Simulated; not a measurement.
# NdBi2O4Br, r2SCAN +U: a self-consistent calculation at fixed positions

Program: an electronic-structure code (development build), plane waves with its own PAW datasets. The cell is strained, with displaced atoms. It was generated, and needn't be a real material.

## Input

Lengths are in Å, energies in eV and positions fractional. Keys for the starting density, mixing and convergence are left out.

```yaml
crystal:
  lattice:
    - [4.128576, 0.067233, 0.030557]
    - [0.067233, 3.942321, -0.069606]
    - [0.071727, -0.163386, 9.34045]
  atoms:
    - { symbol: Nd, position: [0.938208, 0.01055, 0.987096], spin: 3.0 }
    - { symbol: Bi, position: [0.480719, 0.545462, 0.714506], spin: 0.0 }
    - { symbol: Bi, position: [0.508203, 0.521288, 0.259005], spin: 0.0 }
    - { symbol: O, position: [0.489002, 0.929461, 0.850164], spin: 0.0 }
    - { symbol: O, position: [0.020365, 0.512088, 0.829029], spin: 0.0 }
    - { symbol: O, position: [0.5326, 0.048969, 0.159983], spin: 0.0 }
    - { symbol: O, position: [0.973865, 0.53553, 0.177578], spin: 0.0 }
    - { symbol: Br, position: [0.967819, 0.098938, 0.516654], spin: 0.0 }
kpoints:
  mp_grid: { grid: [4, 5, 2], shift: [0.5, 0.5, 0.0] }
magnetization:
  spin_polarized: true
scf:
  occupations: { method: fermi_dirac }
hamiltonian:
  pseudopotentials: { kind: paw }
  xc: r2scan
  hubbard:
    projectors: all-electron-ortho-atomic
    sites: [{ species: Nd, l: f, u_eff: 2.08 }]
    double_counting: amf
basis:
  ecutwfc: 500
```

## Result

- Free energy: -37241.0859 eV per cell, -4655.1357 eV per atom (its zero depends on the PAW datasets)
- Energy extrapolated to zero smearing: -37241.0859 eV per cell
- Valence electrons: 75
- k-points at the start of the run: 20
- Spin: collinear
- Total spin moment of the cell: about 3.0 μB

Electrons near each atom are the smooth valence density's integral over a sphere (radii in Å: Nd 1.40, Bi 1.40, O 0.95, Br 1.40). The spheres may overlap, only waves up to 11 Å⁻¹ are summed, and the values aren't ionic charges. The spin moments are the program's own, from other spheres that don't overlap.

| Atom | Electrons | Spin moment, μB |
|---|---|---|
| Nd 1 | 11.45 | 2.87 |
| Bi 2 | 12.83 | 0.00 |
| Bi 3 | 12.85 | 0.00 |
| O 4 | 5.79 | -0.01 |
| O 5 | 5.69 | -0.01 |
| O 6 | 5.76 | -0.01 |
| O 7 | 5.71 | -0.01 |
| Br 8 | 6.09 | 0.00 |

Eigenvalues of the Hubbard occupation matrices (spin up; spin down):

- Nd 1 4f: 0.01 0.01 0.02 0.04 1.00 1.00 1.00; 0.01 0.01 0.01 0.01 0.01 0.02 0.04

Long-wave Fourier components of the smooth valence density, as its integral over the cell times exp(-iG·r), in electrons:

| h k l | d, Å | Re | Im |
|---|---|---|---|
| 0 0 1 | 9.335 | 14.3 | 1.02 |
| 0 0 2 | 4.668 | -16.7 | -2.39 |
| 1 0 0 | 4.126 | -7.42 | 4.46 |
| 0 1 0 | 3.939 | -7.71 | 3.21 |
| 1 0 1 | 3.797 | 9.16 | 4.32 |
| 1 0 -1 | 3.752 | 1.69 | 1.59 |
| 0 1 -1 | 3.676 | 11.6 | 1.14 |
| 0 1 1 | 3.584 | 4.81 | 3.25 |
| 1 0 2 | 3.116 | 24.1 | 6.05 |
| 0 0 3 | 3.112 | -8.07 | 5.77 |
| 1 0 -2 | 3.067 | 20.6 | 0.29 |
| 0 1 -2 | 3.064 | 28.2 | -8.72 |
| 0 1 2 | 2.959 | 22.7 | -3.22 |
| 1 1 0 | 2.898 | 6.64 | -0.53 |

This state isn't known to be the ground state. An open f shell has many self-consistent states, and a run often ends in a higher one.
